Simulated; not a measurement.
# Si4O8, PBE: a self-consistent calculation at fixed positions

Program: an electronic-structure code (development build), plane waves with its own PAW datasets. The cell matches entry 9002782 of the Crystallography Open Database, at 1.029 times its volume per atom.

## Input

Lengths are in Å, energies in eV and positions fractional. Keys for the starting density, mixing and convergence are left out.

```yaml
crystal:
  lattice:
    - [4.13619325, 0.0, 0.0]
    - [0.0, 5.09447361, 0.0]
    - [0.0, 0.0, 4.53759682]
  atoms:
    - { symbol: Si, position: [0.0, 0.1522, 0.25] }
    - { symbol: Si, position: [0.5, 0.3478, 0.75] }
    - { symbol: Si, position: [0.0, 0.8478, 0.75] }
    - { symbol: Si, position: [0.5, 0.6522, 0.25] }
    - { symbol: O, position: [0.7336, 0.6245, 0.9186] }
    - { symbol: O, position: [0.7664, 0.8755, 0.4186] }
    - { symbol: O, position: [0.2336, 0.8755, 0.0814] }
    - { symbol: O, position: [0.2664, 0.6245, 0.5814] }
    - { symbol: O, position: [0.2664, 0.3755, 0.0814] }
    - { symbol: O, position: [0.2336, 0.1245, 0.5814] }
    - { symbol: O, position: [0.7664, 0.1245, 0.9186] }
    - { symbol: O, position: [0.7336, 0.3755, 0.4186] }
kpoints:
  mp_grid: { grid: [4, 4, 4], shift: [0.5, 0.0, 0.0] }
magnetization:
  spin_polarized: false
scf:
  occupations: { method: cold, width: 0.0826 }
hamiltonian:
  pseudopotentials: { kind: paw }
  xc: pbe
basis:
  ecutwfc: 420
```

## Result

- Free energy: -7093.1866 eV per cell, -591.0989 eV per atom (its zero depends on the PAW datasets)
- Energy extrapolated to zero smearing: -7093.1866 eV per cell
- Valence electrons: 64
- k-points at the start of the run: 18
- Spin: not polarised

Electrons near each atom are the smooth valence density's integral over a sphere (radii in Å: Si 1.40, O 0.95). The spheres may overlap, only waves up to 11 Å⁻¹ are summed, and the values aren't ionic charges.

| Atom | Electrons |
|---|---|
| Si 1 | 6.01 |
| Si 2 | 6.01 |
| Si 3 | 6.01 |
| Si 4 | 6.01 |
| O 5 | 5.95 |
| O 6 | 5.95 |
| O 7 | 5.95 |
| O 8 | 5.95 |
| O 9 | 5.95 |
| O 10 | 5.95 |
| O 11 | 5.95 |
| O 12 | 5.95 |

Long-wave Fourier components of the smooth valence density, as its integral over the cell times exp(-iG·r), in electrons:

| h k l | d, Å | Re | Im |
|---|---|---|---|
| 1 1 0 | 3.211 | 5.13 | 0.00 |
| 1 -1 0 | 3.211 | 5.13 | 0.00 |
| 1 1 1 | 2.621 | -0.55 | 0.00 |
| 1 1 -1 | 2.621 | 0.55 | 0.00 |
| 1 -1 1 | 2.621 | 0.55 | 0.00 |
| 1 -1 -1 | 2.621 | -0.55 | 0.00 |
| 0 2 0 | 2.547 | -0.46 | 0.00 |
| 0 0 2 | 2.269 | 14.0 | 0.00 |
| 0 2 1 | 2.221 | 12.8 | 0.00 |
| 0 2 -1 | 2.221 | -12.8 | 0.00 |
| 2 0 0 | 2.068 | -24.6 | 0.00 |
| 1 0 2 | 1.989 | -20.9 | 0.00 |
| 1 0 -2 | 1.989 | 20.9 | 0.00 |
| 1 2 1 | 1.957 | 20.8 | 0.00 |

This state isn't known to be the ground state.
